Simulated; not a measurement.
# Ga2ZnTe4, LDA with spin-orbit coupling: a self-consistent calculation at fixed positions

Program: an electronic-structure code (development build), plane waves with its own PAW datasets. The cell is a known structure type with other elements put in, then strained and with its atoms displaced. It was generated, and needn't be a real material.

## Input

Lengths are in Å, energies in eV and positions fractional. Keys for the starting density, mixing and convergence are left out.

```yaml
crystal:
  lattice:
    - [0.004407, 5.931825, 0.001151]
    - [5.950427, 0.004407, -0.003756]
    - [2.981173, 2.966965, -5.936879]
  atoms:
    - { symbol: Ga, position: [0.718151, 0.27136, 0.489002] }
    - { symbol: Zn, position: [0.947305, 0.9959, 0.982292] }
    - { symbol: Te, position: [0.343336, 0.43284, 0.714808] }
    - { symbol: Te, position: [0.591606, 0.056621, 0.278928] }
    - { symbol: Te, position: [0.882962, 0.86481, 0.745368] }
    - { symbol: Te, position: [0.169963, 0.664398, 0.225657] }
    - { symbol: Ga, position: [0.486638, 0.499195, 0.052083] }
kpoints:
  mp_grid: { grid: [4, 4, 3], shift: [0.0, 0.0, 0.5] }
magnetization:
  noncollinear: true
  spin_orbit: true
scf:
  occupations: { method: fermi_dirac }
hamiltonian:
  pseudopotentials: { kind: paw_fr }
  xc: lda
basis:
  ecutwfc: 420
```

## Result

- Free energy: -37980.2427 eV per cell, -5425.7490 eV per atom (its zero depends on the PAW datasets)
- Energy extrapolated to zero smearing: -37980.2367 eV per cell
- Valence electrons: 102
- k-points at the start of the run: 26
- Spin: spinor wavefunctions, with every site's spin moment under 0.01 μB

Electrons near each atom are the smooth valence density's integral over a sphere (radii in Å: Ga 1.40, Zn 1.40, Te 1.40). The spheres may overlap, only waves up to 11 Å⁻¹ are summed, and the values aren't ionic charges.

| Atom | Electrons |
|---|---|
| Ga 1 | 11.90 |
| Zn 2 | 11.51 |
| Te 3 | 14.08 |
| Te 4 | 14.17 |
| Te 5 | 14.23 |
| Te 6 | 14.23 |
| Ga 7 | 12.20 |

Long-wave Fourier components of the smooth valence density, as its integral over the cell times exp(-iG·r), in electrons:

| h k l | d, Å | Re | Im |
|---|---|---|---|
| 0 0 1 | 5.936 | 6.30 | -3.18 |
| 0 1 1 | 5.322 | 1.60 | 11.1 |
| 0 1 0 | 5.317 | -0.05 | 0.28 |
| 1 0 0 | 5.307 | -5.77 | 6.89 |
| 1 0 1 | 5.305 | 3.29 | 2.67 |
| 1 1 1 | 4.204 | 6.44 | 0.20 |
| 1 -1 0 | 4.198 | 8.20 | 8.30 |
| 1 1 2 | 3.432 | 29.3 | -39.0 |
| 1 1 0 | 3.430 | 28.4 | 42.9 |
| 1 -1 -1 | 3.429 | 26.7 | -32.9 |
| 1 -1 1 | 3.425 | 22.9 | 42.9 |
| 0 1 2 | 3.297 | 1.31 | -1.78 |
| 0 1 -1 | 3.293 | -0.42 | 14.6 |
| 1 0 -1 | 3.292 | 6.42 | -17.4 |

This state isn't known to be the ground state.
